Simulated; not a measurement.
# Te4K4Mn2, a composed functional: a self-consistent calculation at fixed positions

Program: an electronic-structure code (development build), plane waves with its own PAW datasets. The cell is a crystal's, with a point defect. It was generated, and needn't be a real material.

## Input

Lengths are in Å, energies in eV and positions fractional. Keys for the starting density, mixing and convergence are left out.

```yaml
crystal:
  lattice:
    - [-0.037665, 0.08024, 7.082117]
    - [7.779072, 0.012778, -0.04098]
    - [3.920419, 7.131336, -3.479213]
  atoms:
    - { symbol: Te, position: [0.904852, 0.308261, 0.79144] }
    - { symbol: K, position: [0.134885, 0.67596, 0.255229] }
    - { symbol: Te, position: [0.638884, 0.110457, 0.22291] }
    - { symbol: Te, position: [0.386334, 0.877484, 0.795562] }
    - { symbol: K, position: [0.173232, 0.177414, 0.324305] }
    - { symbol: Te, position: [0.880385, 0.820086, 0.720063] }
    - { symbol: K, position: [0.330901, 0.471421, 0.708409] }
    - { symbol: K, position: [0.652756, 0.524723, 0.297386] }
    - { symbol: Mn, position: [0.26163, 0.009928, 0.005029] }
    - { symbol: Mn, position: [0.783705, 0.977558, 0.026041] }
kpoints:
  mp_grid: { grid: [3, 3, 3], shift: [0.0, 0.5, 0.5] }
magnetization:
  spin_polarized: false
scf:
  occupations: { method: fermi_dirac }
  lower_state_search: "off"
hamiltonian:
  pseudopotentials: { kind: paw }
  xc:
    exchange: { pbe: { weight: 1.0, kappa: 0.566, mu: 0.2203 } }
    correlation: pbe
basis:
  ecutwfc: 420
```

## Result

- Free energy: -41820.7775 eV per cell, -4182.0777 eV per atom (its zero depends on the PAW datasets)
- Energy extrapolated to zero smearing: -41820.4718 eV per cell
- Valence electrons: 130
- k-points at the start of the run: 14
- Spin: not polarised

Electrons near each atom are the smooth valence density's integral over a sphere (radii in Å: Te 1.40, K 1.40, Mn 1.40). The spheres may overlap, only waves up to 11 Å⁻¹ are summed, and the values aren't ionic charges.

| Atom | Electrons |
|---|---|
| Te 1 | 14.02 |
| K 2 | 7.93 |
| Te 3 | 14.01 |
| Te 4 | 13.99 |
| K 5 | 7.81 |
| Te 6 | 13.89 |
| K 7 | 7.81 |
| K 8 | 7.82 |
| Mn 9 | 13.97 |
| Mn 10 | 13.95 |

Long-wave Fourier components of the smooth valence density, as its integral over the cell times exp(-iG·r), in electrons:

| h k l | d, Å | Re | Im |
|---|---|---|---|
| 0 0 1 | 7.164 | 27.3 | 10.5 |
| 0 1 1 | 6.846 | 17.5 | -2.98 |
| 0 1 0 | 6.826 | 34.6 | 1.30 |
| 1 0 0 | 6.406 | 4.64 | 6.15 |
| 1 0 -1 | 6.291 | -5.89 | -9.98 |
| 1 -1 -1 | 5.264 | -1.09 | 1.41 |
| 1 1 0 | 5.209 | 0.81 | 0.99 |
| 1 -1 0 | 4.272 | -9.67 | 3.17 |
| 1 1 1 | 4.252 | 15.5 | -6.07 |
| 1 -1 -2 | 4.213 | 15.1 | 3.03 |
| 1 1 -1 | 4.175 | -14.2 | -2.42 |
| 0 1 2 | 4.076 | 24.2 | -6.83 |
| 0 1 -1 | 4.064 | 39.8 | 1.75 |
| 1 0 1 | 4.002 | 3.26 | 11.5 |

This state isn't known to be the ground state.
